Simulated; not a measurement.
# Cl6Sc2Cs2, PBE: a self-consistent calculation at fixed positions

Program: an electronic-structure code (development build), plane waves with its own PAW datasets. The cell matches entry 4343633 of the Crystallography Open Database, at 1.036 times its volume per atom.

## Input

Lengths are in Å, energies in eV and positions fractional. Keys for the starting density, mixing and convergence are left out.

```yaml
crystal:
  lattice:
    - [7.436232, 0.0, 0.0]
    - [-3.718116, 6.439969, 0.0]
    - [0.0, 0.0, 6.115921]
  atoms:
    - { symbol: Cl, position: [0.1611, 0.8389, 0.25] }
    - { symbol: Cl, position: [0.3222, 0.1611, 0.75] }
    - { symbol: Cl, position: [0.1611, 0.3222, 0.25] }
    - { symbol: Cl, position: [0.8389, 0.1611, 0.75] }
    - { symbol: Cl, position: [0.6778, 0.8389, 0.25] }
    - { symbol: Cl, position: [0.8389, 0.6778, 0.75] }
    - { symbol: Sc, position: [0.0, 0.0, 0.0] }
    - { symbol: Sc, position: [0.0, 0.0, 0.5] }
    - { symbol: Cs, position: [0.3333, 0.6667, 0.75] }
    - { symbol: Cs, position: [0.6666, 0.3333, 0.25] }
kpoints:
  mp_grid: { grid: [3, 3, 3], shift: [0.0, 0.0, 0.0] }
magnetization:
  spin_polarized: false
scf:
  occupations: { method: fermi_dirac }
  lower_state_search: "off"
hamiltonian:
  pseudopotentials: { kind: paw }
  xc: pbe
basis:
  ecutwfc: 420
```

## Result

- Free energy: -22110.1077 eV per cell, -2211.0108 eV per atom (its zero depends on the PAW datasets)
- Energy extrapolated to zero smearing: -22110.0491 eV per cell
- Valence electrons: 82
- k-points at the start of the run: 8
- Spin: not polarised

Electrons near each atom are the smooth valence density's integral over a sphere (radii in Å: Cl 1.28, Sc 1.40, Cs 1.40). The spheres may overlap, only waves up to 11 Å⁻¹ are summed, and the values aren't ionic charges.

| Atom | Electrons |
|---|---|
| Cl 1 | 6.26 |
| Cl 2 | 6.26 |
| Cl 3 | 6.26 |
| Cl 4 | 6.26 |
| Cl 5 | 6.26 |
| Cl 6 | 6.26 |
| Sc 7 | 9.69 |
| Sc 8 | 9.69 |
| Cs 9 | 6.68 |
| Cs 10 | 6.68 |

Long-wave Fourier components of the smooth valence density, as its integral over the cell times exp(-iG·r), in electrons:

| h k l | d, Å | Re | Im |
|---|---|---|---|
| 0 1 0 | 6.440 | 19.7 | 0.00 |
| 1 0 0 | 6.440 | 19.7 | 0.00 |
| 1 -1 0 | 6.440 | 19.7 | 0.00 |
| 0 1 1 | 4.435 | -0.73 | 0.00 |
| 0 1 -1 | 4.435 | 0.73 | 0.00 |
| 1 0 1 | 4.435 | 0.72 | 0.00 |
| 1 0 -1 | 4.435 | -0.72 | 0.00 |
| 1 -1 1 | 4.435 | -0.72 | 0.00 |
| 1 -1 -1 | 4.435 | 0.72 | 0.00 |
| 1 1 0 | 3.718 | 14.5 | 0.00 |
| 1 -2 0 | 3.718 | 14.5 | 0.00 |
| 2 -1 0 | 3.718 | 14.5 | 0.01 |
| 0 2 0 | 3.220 | -1.39 | 0.00 |
| 2 0 0 | 3.220 | -1.38 | 0.00 |

This state isn't known to be the ground state.
